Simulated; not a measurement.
# H3O3Cl12Ge4Zr2, PBE: a self-consistent calculation at fixed positions

Program: an electronic-structure code (development build), plane waves with its own PAW datasets. The cell is a stack of two films. It was generated, and needn't be a real material.

## Input

Lengths are in Å, energies in eV and positions fractional. Keys for the starting density, mixing and convergence are left out.

```yaml
crystal:
  lattice:
    - [6.654972, -0.134008, -0.059066]
    - [1.106611, -3.645814, 0.047443]
    - [-0.173302, -0.313112, 20.004242]
  atoms:
    - { symbol: H, position: [0.807464, 0.887092, 0.029284] }
    - { symbol: H, position: [0.799348, 0.454544, 0.281326] }
    - { symbol: H, position: [0.802379, 0.871612, 0.538291] }
    - { symbol: O, position: [0.801642, 0.413491, 0.019109] }
    - { symbol: O, position: [0.836739, 0.916866, 0.281668] }
    - { symbol: O, position: [0.867983, 0.379328, 0.546048] }
    - { symbol: Cl, position: [0.612547, 0.038991, 0.110478] }
    - { symbol: Cl, position: [0.60414, 0.579014, 0.365276] }
    - { symbol: Cl, position: [0.611542, 0.057909, 0.616095] }
    - { symbol: Cl, position: [0.483739, 0.593063, 0.224841] }
    - { symbol: Cl, position: [0.500472, 0.155264, 0.496828] }
    - { symbol: Cl, position: [0.515471, 0.535775, 0.743304] }
    - { symbol: Cl, position: [0.002511, 0.324958, 0.199338] }
    - { symbol: Cl, position: [0.013498, 0.810937, 0.454218] }
    - { symbol: Cl, position: [0.978234, 0.361635, 0.708728] }
    - { symbol: Cl, position: [0.137599, 0.760545, 0.069544] }
    - { symbol: Cl, position: [0.102915, 0.306002, 0.334007] }
    - { symbol: Cl, position: [0.13022, 0.811739, 0.586101] }
    - { symbol: Ge, position: [0.998501, 0.289648, 0.837137] }
    - { symbol: Ge, position: [0.959326, 0.824033, 0.941805] }
    - { symbol: Zr, position: [0.3103, 0.63558, 0.826623] }
    - { symbol: Zr, position: [0.688167, 0.452377, 0.930981] }
    - { symbol: Ge, position: [0.597105, 0.929196, 0.833971] }
    - { symbol: Ge, position: [0.352534, 0.055307, 0.950706] }
kpoints:
  mp_grid: { grid: [3, 5, 1], shift: [0.0, 0.5, 0.0] }
magnetization:
  spin_polarized: false
scf:
  occupations: { method: gaussian, width: 0.0479 }
  lower_state_search: "off"
hamiltonian:
  pseudopotentials: { kind: paw }
  xc: pbe
basis:
  ecutwfc: 420
```

## Result

- Free energy: -40230.8097 eV per cell, -1676.2837 eV per atom (its zero depends on the PAW datasets)
- Energy extrapolated to zero smearing: -40230.7890 eV per cell
- Valence electrons: 185
- k-points at the start of the run: 8
- Spin: not polarised

Electrons near each atom are the smooth valence density's integral over a sphere (radii in Å: H 0.66, O 0.95, Cl 1.28, Ge 1.40, Zr 1.40). The spheres may overlap, only waves up to 11 Å⁻¹ are summed, and the values aren't ionic charges.

| Atom | Electrons |
|---|---|
| H 1 | 0.43 |
| H 2 | 0.36 |
| H 3 | 0.37 |
| O 4 | 5.55 |
| O 5 | 5.14 |
| O 6 | 5.17 |
| Cl 7 | 5.94 |
| Cl 8 | 5.89 |
| Cl 9 | 5.97 |
| Cl 10 | 5.87 |
| Cl 11 | 5.91 |
| Cl 12 | 6.41 |
| Cl 13 | 5.88 |
| Cl 14 | 5.87 |
| Cl 15 | 6.07 |
| Cl 16 | 6.00 |
| Cl 17 | 5.85 |
| Cl 18 | 5.89 |
| Ge 19 | 12.94 |
| Ge 20 | 12.92 |
| Zr 21 | 10.46 |
| Zr 22 | 10.72 |
| Ge 23 | 13.16 |
| Ge 24 | 12.67 |

Long-wave Fourier components of the smooth valence density, as its integral over the cell times exp(-iG·r), in electrons:

| h k l | d, Å | Re | Im |
|---|---|---|---|
| 0 0 1 | 19.994 | 35.3 | 30.2 |
| 0 0 2 | 9.997 | 8.51 | 37.4 |
| 0 0 3 | 6.665 | -13.2 | 28.7 |
| 1 0 0 | 6.328 | 7.63 | 16.1 |
| 1 0 -1 | 6.079 | -3.79 | 5.43 |
| 1 0 1 | 5.988 | 1.00 | -4.06 |
| 1 0 -2 | 5.411 | 5.95 | 3.53 |
| 1 0 2 | 5.284 | 6.18 | 2.18 |
| 0 0 4 | 4.999 | -1.44 | -8.84 |
| 1 0 -3 | 4.650 | 13.0 | -1.88 |
| 1 0 3 | 4.530 | 0.32 | 9.54 |
| 0 0 5 | 3.999 | 4.87 | 4.28 |
| 1 0 -4 | 3.973 | 1.83 | 1.02 |
| 1 0 4 | 3.873 | 3.73 | 0.82 |

This state isn't known to be the ground state.
